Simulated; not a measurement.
# KNF3, PBE: a self-consistent calculation at fixed positions

Program: an electronic-structure code (development build), plane waves with its own PAW datasets. The cell is a known structure type with other elements put in, at an estimated volume. It was generated, and needn't be a real material.

## Input

Lengths are in Å, energies in eV and positions fractional. Keys for the starting density, mixing and convergence are left out.

```yaml
crystal:
  lattice:
    - [2.89335, 1.670479, 3.133638]
    - [-2.89335, 1.670479, 3.133638]
    - [0.0, -3.340958, 3.133638]
  atoms:
    - { symbol: K, position: [0.5, 0.5, 0.5] }
    - { symbol: "N", position: [0.0642, 0.0641, 0.0642] }
    - { symbol: F, position: [0.93183, 0.93179, 0.33146] }
    - { symbol: F, position: [0.33146, 0.93183, 0.93179] }
    - { symbol: F, position: [0.93179, 0.33146, 0.93183] }
kpoints:
  mp_grid: { grid: [4, 4, 4], shift: [0.0, 0.0, 0.0] }
magnetization:
  spin_polarized: false
scf:
  occupations: { method: cold, width: 0.0214 }
  lower_state_search: "off"
hamiltonian:
  pseudopotentials: { kind: paw }
  xc: pbe
basis:
  ecutwfc: 420
```

## Result

- Free energy: -4337.8071 eV per cell, -867.5614 eV per atom (its zero depends on the PAW datasets)
- Energy extrapolated to zero smearing: -4337.8073 eV per cell
- Valence electrons: 35
- k-points at the start of the run: 36
- Spin: not polarised

Electrons near each atom are the smooth valence density's integral over a sphere (radii in Å: K 1.40, N 1.02, F 0.96). The spheres may overlap, only waves up to 11 Å⁻¹ are summed, and the values aren't ionic charges.

| Atom | Electrons |
|---|---|
| K 1 | 7.79 |
| N 2 | 6.21 |
| F 3 | 6.88 |
| F 4 | 6.88 |
| F 5 | 6.88 |

Long-wave Fourier components of the smooth valence density, as its integral over the cell times exp(-iG·r), in electrons:

| h k l | d, Å | Re | Im |
|---|---|---|---|
| 0 0 1 | 4.422 | 5.42 | -1.76 |
| 0 1 0 | 4.422 | 5.42 | -1.76 |
| 1 0 0 | 4.422 | 5.42 | -1.76 |
| 1 1 0 | 3.428 | 10.7 | -9.51 |
| 0 1 1 | 3.428 | 10.7 | -9.51 |
| 1 0 1 | 3.428 | 10.7 | -9.51 |
| 1 1 1 | 3.134 | 1.35 | -18.3 |
| 0 1 -1 | 2.893 | 4.72 | 0.00 |
| 1 0 -1 | 2.893 | 4.72 | 0.00 |
| 1 -1 0 | 2.893 | 4.72 | 0.00 |
| 1 1 -1 | 2.421 | -10.8 | -8.36 |
| 1 -1 1 | 2.421 | -10.9 | -8.36 |
| 1 -1 -1 | 2.421 | -10.8 | 8.36 |
| 0 0 2 | 2.211 | 8.53 | 8.68 |

This state isn't known to be the ground state.
